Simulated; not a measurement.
# GeBiYb3, PBE0: a self-consistent calculation at fixed positions

Program: an electronic-structure code (development build), plane waves with its own PAW datasets. The cell is a known structure type with other elements put in, at an estimated volume. It was generated, and needn't be a real material.

## Input

Lengths are in Å, energies in eV and positions fractional. Keys for the starting density, mixing and convergence are left out.

```yaml
crystal:
  lattice:
    - [5.060389, 0.0, 0.0]
    - [0.0, 5.060389, 0.0]
    - [0.0, 0.0, 5.060389]
  atoms:
    - { symbol: Ge, position: [0.0, 0.0, 0.0] }
    - { symbol: Bi, position: [0.5, 0.5, 0.5] }
    - { symbol: Yb, position: [0.0, 0.5, 0.5] }
    - { symbol: Yb, position: [0.5, 0.0, 0.5] }
    - { symbol: Yb, position: [0.5, 0.5, 0.0] }
kpoints:
  mp_grid: { grid: [2, 2, 2], shift: [0, 0, 0] }
magnetization:
  spin_polarized: false
scf:
  occupations: { method: fermi_dirac }
hamiltonian:
  pseudopotentials: { kind: paw }
  xc: pbe0
basis:
  ecutwfc: 420
```

## Result

The hybrid ran on the mesh above. Its free energy and density were then corrected to a 4×4×4 mesh, by adding the change that a PBE run showed between the two meshes.

- Free energy: -58063.1639 eV per cell, -11612.6328 eV per atom (its zero depends on the PAW datasets)
- Valence electrons: 101
- k-points at the start of the run: 4
- Spin: not polarised

Electrons near each atom are the smooth valence density's integral over a sphere (radii in Å: Ge 1.40, Bi 1.40, Yb 1.40). The spheres may overlap, only waves up to 11 Å⁻¹ are summed, and the values aren't ionic charges.

| Atom | Electrons |
|---|---|
| Ge 1 | 12.65 |
| Bi 2 | 13.98 |
| Yb 3 | 22.43 |
| Yb 4 | 22.43 |
| Yb 5 | 22.43 |

Long-wave Fourier components of the smooth valence density, as its integral over the cell times exp(-iG·r), in electrons:

| h k l | d, Å | Re | Im |
|---|---|---|---|
| 0 0 1 | 5.060 | -20.2 | 0.00 |
| 0 1 0 | 5.060 | -20.2 | 0.00 |
| 1 0 0 | 5.060 | -20.2 | 0.00 |
| 0 1 1 | 3.578 | 2.12 | 0.00 |
| 0 1 -1 | 3.578 | 2.12 | 0.00 |
| 1 0 1 | 3.578 | 2.12 | 0.00 |
| 1 0 -1 | 3.578 | 2.12 | 0.00 |
| 1 1 0 | 3.578 | 2.12 | 0.00 |
| 1 -1 0 | 3.578 | 2.12 | 0.00 |
| 1 1 1 | 2.922 | 50.6 | 0.00 |
| 1 1 -1 | 2.922 | 50.6 | 0.00 |
| 1 -1 1 | 2.922 | 50.6 | 0.00 |
| 1 -1 -1 | 2.922 | 50.6 | 0.00 |
| 0 0 2 | 2.530 | 59.3 | 0.00 |

This state isn't known to be the ground state.
